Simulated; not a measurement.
# Au4Yb4Zn4, a composed functional +U: a self-consistent calculation at fixed positions

Program: an electronic-structure code (development build), plane waves with its own PAW datasets. The cell is a known structure type with other elements put in, at an estimated volume. It was generated, and needn't be a real material.

## Input

Lengths are in Å, energies in eV and positions fractional. Keys for the starting density, mixing and convergence are left out.

```yaml
crystal:
  lattice:
    - [7.333972, 0.0, 0.0]
    - [0.0, 4.332446, 0.0]
    - [0.0, 0.0, 8.587421]
  atoms:
    - { symbol: Au, position: [0.2653, 0.25, 0.37258] }
    - { symbol: Au, position: [0.2347, 0.75, 0.87258] }
    - { symbol: Au, position: [0.7653, 0.25, 0.12742] }
    - { symbol: Au, position: [0.7347, 0.75, 0.62742] }
    - { symbol: Yb, position: [0.03405, 0.25, 0.67447] }
    - { symbol: Yb, position: [0.46595, 0.75, 0.17447] }
    - { symbol: Yb, position: [0.53405, 0.25, 0.82553] }
    - { symbol: Yb, position: [0.96595, 0.75, 0.32553] }
    - { symbol: Zn, position: [0.1391, 0.25, 0.0618] }
    - { symbol: Zn, position: [0.3609, 0.75, 0.5618] }
    - { symbol: Zn, position: [0.6391, 0.25, 0.4382] }
    - { symbol: Zn, position: [0.8609, 0.75, 0.9382] }
kpoints:
  mp_grid: { grid: [3, 4, 2], shift: [0.0, 0.5, 0.0] }
magnetization:
  spin_polarized: false
scf:
  occupations: { method: cold, width: 0.2975 }
hamiltonian:
  pseudopotentials: { kind: paw }
  xc: { exchange: r2scan, correlation: pbesol }
  hubbard:
    projectors: all-electron-ortho-atomic
    sites: [{ species: Yb, l: f, u_eff: 7.27 }]
basis:
  ecutwfc: 500
```

## Result

- Free energy: -121306.9573 eV per cell, -10108.9131 eV per atom (its zero depends on the PAW datasets)
- Energy extrapolated to zero smearing: -121306.9493 eV per cell
- Valence electrons: 220
- k-points at the start of the run: 8
- Spin: not polarised

Electrons near each atom are the smooth valence density's integral over a sphere (radii in Å: Au 1.40, Yb 1.40, Zn 1.40). The spheres may overlap, only waves up to 11 Å⁻¹ are summed, and the values aren't ionic charges.

| Atom | Electrons |
|---|---|
| Au 1 | 17.88 |
| Au 2 | 17.88 |
| Au 3 | 17.88 |
| Au 4 | 17.88 |
| Yb 5 | 22.08 |
| Yb 6 | 22.08 |
| Yb 7 | 22.08 |
| Yb 8 | 22.08 |
| Zn 9 | 11.11 |
| Zn 10 | 11.11 |
| Zn 11 | 11.11 |
| Zn 12 | 11.11 |

Eigenvalues of the Hubbard occupation matrices (for one spin):

- Yb 5 4f: 0.99 1.00 1.00 1.00 1.00 1.00 1.00
- Yb 6 4f: 0.99 1.00 1.00 1.00 1.00 1.00 1.00
- Yb 7 4f: 0.99 1.00 1.00 1.00 1.00 1.00 1.00
- Yb 8 4f: 0.99 1.00 1.00 1.00 1.00 1.00 1.00

Long-wave Fourier components of the smooth valence density, as its integral over the cell times exp(-iG·r), in electrons:

| h k l | d, Å | Re | Im |
|---|---|---|---|
| 1 0 1 | 5.577 | -7.91 | 0.00 |
| 1 0 -1 | 5.577 | -7.91 | 0.00 |
| 0 0 2 | 4.294 | -19.0 | 0.00 |
| 0 1 1 | 3.868 | 11.6 | 0.00 |
| 0 1 -1 | 3.868 | -11.6 | 0.00 |
| 1 0 2 | 3.705 | 21.9 | 0.00 |
| 1 0 -2 | 3.705 | -21.9 | 0.00 |
| 2 0 0 | 3.667 | 6.17 | 0.00 |
| 1 1 1 | 3.421 | 17.4 | 0.00 |
| 1 1 -1 | 3.421 | 17.4 | 0.00 |
| 1 -1 1 | 3.421 | -17.4 | 0.00 |
| 1 -1 -1 | 3.421 | -17.4 | 0.00 |
| 2 0 1 | 3.372 | 19.6 | 0.00 |
| 2 0 -1 | 3.372 | -19.6 | 0.00 |

This state isn't known to be the ground state.
